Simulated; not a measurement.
# TbTe, PBEsol: a self-consistent calculation at fixed positions

Program: an electronic-structure code (development build), plane waves with its own PAW datasets. The cell is a known structure type with other elements put in, at an estimated volume. It was generated, and needn't be a real material.

## Input

Lengths are in Å, energies in eV and positions fractional. Keys for the starting density, mixing and convergence are left out.

```yaml
crystal:
  lattice:
    - [3.761465, 0.0, 0.0]
    - [0.0, 3.761465, 0.0]
    - [0.0, 0.0, 3.761465]
  atoms:
    - { symbol: Tb, position: [0.5, 0.5, 0.5] }
    - { symbol: Te, position: [0.0, 0.0, 0.0] }
kpoints:
  mp_grid: { grid: [5, 5, 5], shift: [0.0, 0.0, 0.0] }
magnetization:
  spin_polarized: false
scf:
  occupations: { method: fermi_dirac, width: 0.0862 }
  lower_state_search: "off"
hamiltonian:
  pseudopotentials: { kind: paw }
  xc: pbesol
basis:
  ecutwfc: 420
```

## Result

- Free energy: -16736.4212 eV per cell, -8368.2106 eV per atom (its zero depends on the PAW datasets)
- Energy extrapolated to zero smearing: -16736.0686 eV per cell
- Valence electrons: 35
- k-points at the start of the run: 10
- Spin: not polarised

Electrons near each atom are the smooth valence density's integral over a sphere (radii in Å: Tb 1.40, Te 1.40). The spheres may overlap, only waves up to 11 Å⁻¹ are summed, and the values aren't ionic charges.

| Atom | Electrons |
|---|---|
| Tb 1 | 16.89 |
| Te 2 | 14.24 |

Long-wave Fourier components of the smooth valence density, as its integral over the cell times exp(-iG·r), in electrons:

| h k l | d, Å | Re | Im |
|---|---|---|---|
| 0 0 1 | 3.761 | -2.32 | 0.00 |
| 0 1 0 | 3.761 | -2.32 | 0.00 |
| 1 0 0 | 3.761 | -2.32 | 0.00 |
| 0 1 1 | 2.660 | 19.0 | 0.00 |
| 0 1 -1 | 2.660 | 19.0 | 0.00 |
| 1 0 1 | 2.660 | 19.0 | 0.00 |
| 1 0 -1 | 2.660 | 19.0 | 0.00 |
| 1 1 0 | 2.660 | 19.0 | 0.00 |
| 1 -1 0 | 2.660 | 19.0 | 0.00 |
| 1 1 1 | 2.172 | -2.05 | 0.00 |
| 1 1 -1 | 2.172 | -2.05 | 0.00 |
| 1 -1 1 | 2.172 | -2.05 | 0.00 |
| 1 -1 -1 | 2.172 | -2.05 | 0.00 |
| 0 0 2 | 1.881 | 12.5 | 0.00 |

This state isn't known to be the ground state.
